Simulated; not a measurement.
# RbErGa2, PBE: a self-consistent calculation at fixed positions

Program: an electronic-structure code (development build), plane waves with its own PAW datasets. The cell is a known structure type with other elements put in, then strained and with its atoms displaced. It was generated, and needn't be a real material.

## Input

Lengths are in Å, energies in eV and positions fractional. Keys for the starting density, mixing and convergence are left out.

```yaml
crystal:
  lattice:
    - [2.071773, 3.68946, 0.032035]
    - [-2.129429, 3.722748, 0.026471]
    - [0.029427, -2.408767, 7.676477]
  atoms:
    - { symbol: Rb, position: [0.495368, 0.511431, 0.494528] }
    - { symbol: Er, position: [0.001635, 0.98767, 0.994209] }
    - { symbol: Ga, position: [0.247085, 0.258028, 0.789634] }
    - { symbol: Ga, position: [0.726121, 0.74705, 0.207001] }
kpoints:
  mp_grid: { grid: [5, 5, 3], shift: [0.5, 0.5, 0.5] }
magnetization:
  spin_polarized: true
scf:
  occupations: { method: fermi_dirac }
hamiltonian:
  pseudopotentials: { kind: paw }
  xc: pbe
basis:
  ecutwfc: 420
```

## Result

- Free energy: -22919.7875 eV per cell, -5729.9469 eV per atom (its zero depends on the PAW datasets)
- Energy extrapolated to zero smearing: -22919.6692 eV per cell
- Valence electrons: 57
- k-points at the start of the run: 38
- Spin: collinear
- Total spin moment of the cell: about 2.5 μB

Electrons near each atom are the smooth valence density's integral over a sphere (radii in Å: Rb 1.40, Er 1.40, Ga 1.40). The spheres may overlap, only waves up to 11 Å⁻¹ are summed, and the values aren't ionic charges. The spin moments are the program's own, from other spheres that don't overlap.

| Atom | Electrons | Spin moment, μB |
|---|---|---|
| Rb 1 | 7.50 | 0.00 |
| Er 2 | 19.92 | 2.51 |
| Ga 3 | 11.86 | -0.01 |
| Ga 4 | 11.85 | -0.01 |

Long-wave Fourier components of the smooth valence density, as its integral over the cell times exp(-iG·r), in electrons:

| h k l | d, Å | Re | Im |
|---|---|---|---|
| 0 0 1 | 7.695 | 18.8 | 0.54 |
| 0 0 2 | 3.848 | 4.14 | 1.20 |
| 1 1 -1 | 3.650 | 7.76 | 0.71 |
| 0 1 0 | 3.637 | 10.2 | 1.63 |
| 1 0 0 | 3.592 | 9.58 | -0.44 |
| 1 1 0 | 3.545 | 1.36 | -0.48 |
| 0 1 -1 | 3.500 | 1.65 | 0.64 |
| 1 0 -1 | 3.453 | 1.54 | -2.18 |
| 0 1 1 | 3.110 | 36.6 | 1.41 |
| 1 1 -2 | 3.096 | 35.7 | 0.23 |
| 1 0 1 | 3.087 | 36.3 | 2.30 |
| 1 1 1 | 2.913 | 3.83 | 1.01 |
| 0 1 -2 | 2.870 | 1.93 | 0.91 |
| 1 0 -2 | 2.840 | 2.36 | -1.49 |

This state isn't known to be the ground state. An open f shell has many self-consistent states, and a run often ends in a higher one.
